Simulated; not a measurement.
# Bi2O4ClGd, PBE +U: a self-consistent calculation at fixed positions

Program: an electronic-structure code (development build), plane waves with its own PAW datasets. The cell is strained, with displaced atoms. It was generated, and needn't be a real material.

## Input

Lengths are in Å, energies in eV and positions fractional. Keys for the starting density, mixing and convergence are left out.

```yaml
crystal:
  lattice:
    - [3.828382, 0.0044, -0.001593]
    - [0.0044, 3.823821, 0.00489]
    - [-0.003668, 0.011257, 8.817921]
  atoms:
    - { symbol: Bi, position: [0.521221, 0.524918, 0.730352] }
    - { symbol: Bi, position: [0.546106, 0.475094, 0.280526] }
    - { symbol: O, position: [0.440773, 0.996224, 0.832583] }
    - { symbol: O, position: [0.981432, 0.536136, 0.847862] }
    - { symbol: O, position: [0.437187, 0.959784, 0.159108] }
    - { symbol: O, position: [0.019251, 0.430065, 0.15168] }
    - { symbol: Cl, position: [0.973314, 0.992723, 0.487034] }
    - { symbol: Gd, position: [0.039353, 0.999403, 0.984645] }
kpoints:
  mp_grid: { grid: [5, 5, 2], shift: [0.5, 0.5, 0.5] }
magnetization:
  spin_polarized: true
  magnetic_field: 5.81
scf:
  occupations: { method: fermi_dirac }
hamiltonian:
  pseudopotentials: { kind: paw }
  xc: pbe
  hubbard:
    projectors: all-electron-ortho-atomic
    sites: [{ species: Gd, l: f, u_eff: 2.28 }]
basis:
  ecutwfc: 420
```

## Result

- Free energy: -37478.3769 eV per cell, -4684.7971 eV per atom (its zero depends on the PAW datasets)
- Energy extrapolated to zero smearing: -37478.3769 eV per cell
- Valence electrons: 79
- k-points at the start of the run: 25
- Spin: collinear
- Total spin moment of the cell: about 7.0 μB

Electrons near each atom are the smooth valence density's integral over a sphere (radii in Å: Bi 1.40, O 0.95, Cl 1.28, Gd 1.40). The spheres may overlap, only waves up to 11 Å⁻¹ are summed, and the values aren't ionic charges. The spin moments are the program's own, from other spheres that don't overlap.

| Atom | Electrons | Spin moment, μB |
|---|---|---|
| Bi 1 | 12.97 | 0.00 |
| Bi 2 | 12.78 | 0.00 |
| O 3 | 5.85 | 0.00 |
| O 4 | 5.82 | 0.00 |
| O 5 | 5.72 | 0.00 |
| O 6 | 5.72 | 0.00 |
| Cl 7 | 6.20 | 0.00 |
| Gd 8 | 16.15 | 6.67 |

Eigenvalues of the Hubbard occupation matrices (spin up; spin down):

- Gd 8 4f: 1.00 1.00 1.00 1.00 1.00 1.00 1.00; 0.01 0.01 0.01 0.01 0.01 0.02 0.04

Long-wave Fourier components of the smooth valence density, as its integral over the cell times exp(-iG·r), in electrons:

| h k l | d, Å | Re | Im |
|---|---|---|---|
| 0 0 1 | 8.818 | 18.5 | 1.29 |
| 0 0 2 | 4.409 | -10.3 | 4.44 |
| 1 0 0 | 3.828 | -1.42 | -2.09 |
| 0 1 0 | 3.824 | -1.47 | 0.62 |
| 1 0 -1 | 3.513 | 10.4 | -6.37 |
| 0 1 1 | 3.511 | 5.67 | 0.80 |
| 1 0 1 | 3.511 | 11.7 | -5.90 |
| 0 1 -1 | 3.505 | 14.5 | -0.55 |
| 0 0 3 | 2.939 | -3.96 | 0.62 |
| 0 1 2 | 2.892 | 25.0 | 1.11 |
| 1 0 -2 | 2.892 | 29.1 | -4.95 |
| 1 0 2 | 2.889 | 26.4 | -1.53 |
| 0 1 -2 | 2.885 | 27.1 | -1.23 |
| 1 1 0 | 2.709 | 10.4 | -9.63 |

This state isn't known to be the ground state.
